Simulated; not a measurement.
# Ag4S6Se2, r2SCAN: a self-consistent calculation at fixed positions

Program: an electronic-structure code (development build), plane waves with its own PAW datasets. The cell is a known structure type with other elements put in, then strained and with its atoms displaced. It was generated, and needn't be a real material.

## Input

Lengths are in Å, energies in eV and positions fractional. Keys for the starting density, mixing and convergence are left out.

```yaml
crystal:
  lattice:
    - [6.032831, 3.594361, -0.016902]
    - [6.077134, -3.668154, -0.002417]
    - [0.010394, 0.012981, -6.34718]
  atoms:
    - { symbol: Ag, position: [0.03175, 0.300324, 0.008363] }
    - { symbol: Ag, position: [0.998796, 0.650417, 0.519891] }
    - { symbol: Ag, position: [0.648376, 0.011257, 0.038015] }
    - { symbol: Ag, position: [0.274882, 0.988382, 0.52071] }
    - { symbol: S, position: [0.315262, 0.634845, 0.66832] }
    - { symbol: S, position: [0.718298, 0.330461, 0.142367] }
    - { symbol: S, position: [0.913378, 0.369079, 0.591415] }
    - { symbol: S, position: [0.081123, 0.684324, 0.079887] }
    - { symbol: S, position: [0.696043, 0.050798, 0.5761] }
    - { symbol: S, position: [0.332534, 0.951081, 0.091307] }
    - { symbol: Se, position: [0.390114, 0.598661, 0.058703] }
    - { symbol: Se, position: [0.670913, 0.341864, 0.515538] }
kpoints:
  mp_grid: { grid: [3, 3, 3], shift: [0.0, 0.0, 0.0] }
magnetization:
  spin_polarized: false
scf:
  occupations: { method: fermi_dirac }
  lower_state_search: "off"
hamiltonian:
  pseudopotentials: { kind: paw }
  xc: r2scan
basis:
  ecutwfc: 500
```

## Result

- Free energy: -46800.5122 eV per cell, -3900.0427 eV per atom (its zero depends on the PAW datasets)
- Energy extrapolated to zero smearing: -46800.4672 eV per cell
- Valence electrons: 144
- k-points at the start of the run: 14
- Spin: not polarised

Electrons near each atom are the smooth valence density's integral over a sphere (radii in Å: Ag 1.40, S 1.32, Se 1.40). The spheres may overlap, only waves up to 11 Å⁻¹ are summed, and the values aren't ionic charges.

| Atom | Electrons |
|---|---|
| Ag 1 | 18.09 |
| Ag 2 | 18.08 |
| Ag 3 | 17.93 |
| Ag 4 | 17.87 |
| S 5 | 5.34 |
| S 6 | 5.56 |
| S 7 | 5.92 |
| S 8 | 5.59 |
| S 9 | 5.50 |
| S 10 | 5.35 |
| Se 11 | 15.49 |
| Se 12 | 15.90 |

Long-wave Fourier components of the smooth valence density, as its integral over the cell times exp(-iG·r), in electrons:

| h k l | d, Å | Re | Im |
|---|---|---|---|
| 0 0 1 | 6.347 | -0.49 | -4.02 |
| 0 1 0 | 6.262 | -2.15 | -5.70 |
| 1 0 0 | 6.195 | 4.60 | -2.22 |
| 1 1 0 | 6.055 | 7.14 | -3.58 |
| 0 1 -1 | 4.462 | 1.73 | -5.96 |
| 0 1 1 | 4.454 | 2.15 | -8.61 |
| 1 0 1 | 4.445 | -8.67 | 5.36 |
| 1 0 -1 | 4.422 | -11.2 | -6.32 |
| 1 1 1 | 4.388 | -4.03 | 0.39 |
| 1 1 -1 | 4.374 | -6.46 | 4.64 |
| 1 -1 0 | 3.631 | -39.8 | 0.63 |
| 1 2 0 | 3.546 | -46.8 | -6.90 |
| 2 1 0 | 3.510 | -51.7 | -5.82 |
| 0 0 2 | 3.174 | 72.6 | -38.7 |

This state isn't known to be the ground state.
